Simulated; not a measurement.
# Ca4B4, r2SCAN: a self-consistent calculation at fixed positions

Program: an electronic-structure code (development build), plane waves with its own PAW datasets. The cell is a known structure type with other elements put in, then strained and with its atoms displaced. It was generated, and needn't be a real material.

## Input

Lengths are in Å, energies in eV and positions fractional. Keys for the starting density, mixing and convergence are left out.

```yaml
crystal:
  lattice:
    - [3.971378, -0.038314, -0.02869]
    - [2.042847, -5.989891, -0.040104]
    - [0.042802, -0.025759, -5.964119]
  atoms:
    - { symbol: Ca, position: [0.44924, 0.104606, 0.7562] }
    - { symbol: Ca, position: [0.55457, 0.887981, 0.254495] }
    - { symbol: B, position: [0.09818, 0.812697, 0.937281] }
    - { symbol: B, position: [0.904826, 0.19609, 0.444625] }
    - { symbol: B, position: [0.902567, 0.190362, 0.05797] }
    - { symbol: B, position: [0.09311, 0.801926, 0.558212] }
    - { symbol: Ca, position: [0.729237, 0.548475, 0.747009] }
    - { symbol: Ca, position: [0.28861, 0.453518, 0.244733] }
kpoints:
  mp_grid: { grid: [5, 3, 3], shift: [0.0, 0.5, 0.5] }
magnetization:
  spin_polarized: false
scf:
  occupations: { method: fermi_dirac }
  lower_state_search: "off"
hamiltonian:
  pseudopotentials: { kind: paw }
  xc: r2scan
basis:
  ecutwfc: 500
```

## Result

- Free energy: -7908.9048 eV per cell, -988.6131 eV per atom (its zero depends on the PAW datasets)
- Energy extrapolated to zero smearing: -7908.7850 eV per cell
- Valence electrons: 52
- k-points at the start of the run: 23
- Spin: not polarised

Electrons near each atom are the smooth valence density's integral over a sphere (radii in Å: Ca 1.40, B 1.15). The spheres may overlap, only waves up to 11 Å⁻¹ are summed, and the values aren't ionic charges.

| Atom | Electrons |
|---|---|
| Ca 1 | 8.57 |
| Ca 2 | 8.56 |
| B 3 | 2.42 |
| B 4 | 2.39 |
| B 5 | 2.41 |
| B 6 | 2.42 |
| Ca 7 | 8.56 |
| Ca 8 | 8.55 |

Long-wave Fourier components of the smooth valence density, as its integral over the cell times exp(-iG·r), in electrons:

| h k l | d, Å | Re | Im |
|---|---|---|---|
| 0 1 0 | 5.970 | 0.64 | 0.40 |
| 0 0 1 | 5.963 | 0.16 | 0.12 |
| 0 1 1 | 4.237 | 2.09 | -0.18 |
| 0 1 -1 | 4.201 | -1.77 | -0.71 |
| 1 1 0 | 3.789 | -7.75 | -0.03 |
| 1 0 0 | 3.746 | -8.78 | 0.31 |
| 1 1 1 | 3.222 | 6.71 | -0.36 |
| 1 0 1 | 3.188 | -6.85 | 0.23 |
| 1 1 -1 | 3.175 | -6.53 | 1.08 |
| 1 0 -1 | 3.157 | 6.50 | -1.09 |
| 0 2 0 | 2.985 | 7.20 | 0.02 |
| 0 0 2 | 2.982 | -18.1 | 0.18 |
| 1 2 0 | 2.838 | -2.75 | -0.48 |
| 1 -1 0 | 2.784 | -2.11 | -0.08 |

This state isn't known to be the ground state.
